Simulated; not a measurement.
# NbF6La2In2S4, PBEsol: a self-consistent calculation at fixed positions

Program: an electronic-structure code (development build), plane waves with its own PAW datasets. The cell is a stack of two films. It was generated, and needn't be a real material.

## Input

Lengths are in Å, energies in eV and positions fractional. Keys for the starting density, mixing and convergence are left out.

```yaml
crystal:
  lattice:
    - [3.947045, -0.037263, -0.044458]
    - [-0.037316, 4.041194, 0.006062]
    - [-0.189271, 0.025772, 17.225349]
  atoms:
    - { symbol: Nb, position: [0.710647, 0.054798, 0.054938], spin: 1.0 }
    - { symbol: F, position: [0.229051, 0.023819, 0.053261] }
    - { symbol: F, position: [0.745874, 0.531312, 0.059067] }
    - { symbol: F, position: [0.2297, 0.530489, 0.184659] }
    - { symbol: F, position: [0.74688, 0.044423, 0.153359] }
    - { symbol: La, position: [0.943256, 0.796181, 0.830185] }
    - { symbol: La, position: [0.407082, 0.285857, 0.679796] }
    - { symbol: In, position: [0.943778, 0.81682, 0.467185] }
    - { symbol: In, position: [0.43641, 0.299612, 0.314354] }
    - { symbol: S, position: [0.912889, 0.798023, 0.318402] }
    - { symbol: S, position: [0.432823, 0.310311, 0.454394] }
    - { symbol: S, position: [0.912158, 0.795634, 0.60056] }
    - { symbol: S, position: [0.422022, 0.301147, 0.907053] }
    - { symbol: F, position: [0.432781, 0.798664, 0.75486] }
    - { symbol: F, position: [0.939957, 0.315792, 0.751167] }
kpoints:
  mp_grid: { grid: [5, 5, 1], shift: [0.5, 0.5, 0.0] }
magnetization:
  spin_polarized: true
scf:
  occupations: { method: fermi_dirac }
hamiltonian:
  pseudopotentials: { kind: paw }
  xc: pbesol
basis:
  ecutwfc: 420
```

## Result

- Free energy: -36222.8241 eV per cell, -2414.8549 eV per atom (its zero depends on the PAW datasets)
- Energy extrapolated to zero smearing: -36222.6971 eV per cell
- Valence electrons: 127
- k-points at the start of the run: 13
- Spin: collinear
- Total spin moment of the cell: about 1.2 μB

Electrons near each atom are the smooth valence density's integral over a sphere (radii in Å: Nb 1.40, F 0.96, La 1.40, In 1.40, S 1.32). The spheres may overlap, only waves up to 11 Å⁻¹ are summed, and the values aren't ionic charges. The spin moments are the program's own, from other spheres that don't overlap.

| Atom | Electrons | Spin moment, μB |
|---|---|---|
| Nb 1 | 12.38 | 0.32 |
| F 2 | 6.79 | 0.01 |
| F 3 | 6.76 | 0.01 |
| F 4 | 6.58 | 0.00 |
| F 5 | 6.81 | 0.04 |
| La 6 | 8.26 | 0.04 |
| La 7 | 8.28 | 0.00 |
| In 8 | 11.51 | 0.00 |
| In 9 | 11.33 | 0.00 |
| S 10 | 5.20 | 0.00 |
| S 11 | 5.33 | 0.00 |
| S 12 | 5.40 | 0.00 |
| S 13 | 5.26 | -0.01 |
| F 14 | 6.78 | 0.00 |
| F 15 | 6.78 | 0.00 |

Long-wave Fourier components of the smooth valence density, as its integral over the cell times exp(-iG·r), in electrons:

| h k l | d, Å | Re | Im |
|---|---|---|---|
| 0 0 1 | 17.222 | 7.21 | -3.15 |
| 0 0 2 | 8.611 | -4.78 | -6.17 |
| 0 0 3 | 5.741 | 1.37 | -30.4 |
| 0 0 4 | 4.306 | 7.53 | -13.1 |
| 0 1 0 | 4.041 | 8.05 | -3.19 |
| 1 0 0 | 3.946 | -0.25 | 6.84 |
| 0 1 1 | 3.936 | 1.02 | -7.26 |
| 0 1 -1 | 3.932 | 11.5 | -5.73 |
| 1 0 -1 | 3.865 | -7.14 | 2.28 |
| 1 0 1 | 3.828 | -2.90 | 11.0 |
| 0 1 2 | 3.662 | 9.53 | 0.53 |
| 0 1 -2 | 3.654 | 14.3 | 11.5 |
| 1 0 -2 | 3.618 | 0.10 | 11.4 |
| 1 0 2 | 3.557 | 13.1 | 11.3 |

This state isn't known to be the ground state.
